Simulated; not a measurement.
# Pb2S2, PBE: a self-consistent calculation at fixed positions

Program: an electronic-structure code (development build), plane waves with its own PAW datasets. The cell is a known structure type with other elements put in, then strained and with its atoms displaced. It was generated, and needn't be a real material.

## Input

Lengths are in Å, energies in eV and positions fractional. Keys for the starting density, mixing and convergence are left out.

```yaml
crystal:
  lattice:
    - [4.727789, -0.055092, -0.106716]
    - [2.434003, -5.917112, -0.074691]
    - [0.100556, -0.015796, -4.329391]
  atoms:
    - { symbol: Pb, position: [0.372243, 0.304423, 0.767792] }
    - { symbol: Pb, position: [0.682921, 0.713434, 0.261261] }
    - { symbol: S, position: [0.046974, 0.88775, 0.727859] }
    - { symbol: S, position: [0.928081, 0.15947, 0.2233] }
kpoints:
  mp_grid: { grid: [4, 3, 4], shift: [0.0, 0.0, 0.5] }
magnetization:
  spin_polarized: false
scf:
  occupations: { method: fermi_dirac }
  lower_state_search: "off"
hamiltonian:
  pseudopotentials: { kind: paw }
  xc: pbe
basis:
  ecutwfc: 420
```

## Result

- Free energy: -25616.3528 eV per cell, -6404.0882 eV per atom (its zero depends on the PAW datasets)
- Energy extrapolated to zero smearing: -25616.3301 eV per cell
- Valence electrons: 40
- k-points at the start of the run: 24
- Spin: not polarised

Electrons near each atom are the smooth valence density's integral over a sphere (radii in Å: Pb 1.40, S 1.32). The spheres may overlap, only waves up to 11 Å⁻¹ are summed, and the values aren't ionic charges.

| Atom | Electrons |
|---|---|
| Pb 1 | 11.77 |
| Pb 2 | 11.77 |
| S 3 | 5.04 |
| S 4 | 5.05 |

Long-wave Fourier components of the smooth valence density, as its integral over the cell times exp(-iG·r), in electrons:

| h k l | d, Å | Re | Im |
|---|---|---|---|
| 0 1 0 | 5.888 | -0.12 | -0.57 |
| 1 1 0 | 4.419 | -5.11 | 2.39 |
| 1 0 0 | 4.349 | -3.37 | 2.52 |
| 0 0 1 | 4.326 | 0.52 | -0.02 |
| 0 1 1 | 3.497 | 11.2 | -2.41 |
| 0 1 -1 | 3.475 | -11.6 | -2.07 |
| 1 1 1 | 3.164 | -14.2 | 3.63 |
| 1 0 1 | 3.130 | 14.3 | -2.80 |
| 1 2 0 | 3.054 | 14.4 | -4.15 |
| 1 1 -1 | 3.024 | 13.7 | -2.12 |
| 1 0 -1 | 3.008 | -14.3 | 1.15 |
| 1 -1 0 | 2.985 | 15.5 | -1.26 |
| 0 2 0 | 2.944 | -13.0 | 1.63 |
| 1 2 1 | 2.537 | -7.72 | 1.91 |

This state isn't known to be the ground state.
